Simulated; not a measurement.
# TlBr, a composed functional: a self-consistent calculation at fixed positions

Program: an electronic-structure code (development build), plane waves with its own PAW datasets. The cell is strained, with displaced atoms. It was generated, and needn't be a real material.

## Input

Lengths are in Å, energies in eV and positions fractional. Keys for the starting density, mixing and convergence are left out.

```yaml
crystal:
  lattice:
    - [3.848432, -0.014857, 0.0073]
    - [-0.014857, 3.888666, 0.008385]
    - [0.0073, 0.008385, 3.866802]
  atoms:
    - { symbol: Tl, position: [0.01903, 0.007626, 0.987465] }
    - { symbol: Br, position: [0.485167, 0.447964, 0.579433] }
kpoints:
  mp_grid: { grid: [5, 5, 5], shift: [0.5, 0.0, 0.5] }
magnetization:
  spin_polarized: false
scf:
  occupations: { method: fermi_dirac }
  lower_state_search: "off"
hamiltonian:
  pseudopotentials: { kind: paw }
  xc: { exchange: r2scan, correlation: pbe }
basis:
  ecutwfc: 500
```

## Result

- Free energy: -14250.9929 eV per cell, -7125.4964 eV per atom (its zero depends on the PAW datasets)
- Energy extrapolated to zero smearing: -14250.9929 eV per cell
- Valence electrons: 20
- k-points at the start of the run: 63
- Spin: not polarised

Electrons near each atom are the smooth valence density's integral over a sphere (radii in Å: Tl 1.40, Br 1.40). The spheres may overlap, only waves up to 11 Å⁻¹ are summed, and the values aren't ionic charges.

| Atom | Electrons |
|---|---|
| Tl 1 | 11.18 |
| Br 2 | 6.14 |

Long-wave Fourier components of the smooth valence density, as its integral over the cell times exp(-iG·r), in electrons:

| h k l | d, Å | Re | Im |
|---|---|---|---|
| 0 1 0 | 3.889 | 4.66 | -1.74 |
| 0 0 1 | 3.867 | 4.93 | 2.65 |
| 1 0 0 | 3.848 | 4.39 | -1.40 |
| 0 1 1 | 2.748 | 8.68 | -0.23 |
| 1 -1 0 | 2.746 | 8.62 | -1.02 |
| 0 1 -1 | 2.736 | 7.82 | 1.02 |
| 1 0 1 | 2.733 | 8.44 | -1.21 |
| 1 1 0 | 2.725 | 8.30 | -0.03 |
| 1 0 -1 | 2.723 | 8.06 | 0.14 |
| 1 -1 -1 | 2.239 | 3.50 | -1.04 |
| 1 -1 1 | 2.238 | 3.83 | 0.86 |
| 1 1 1 | 2.233 | 3.49 | -0.32 |
| 1 1 -1 | 2.221 | 3.83 | -2.09 |
| 0 2 0 | 1.944 | 4.11 | 0.03 |

This state isn't known to be the ground state.
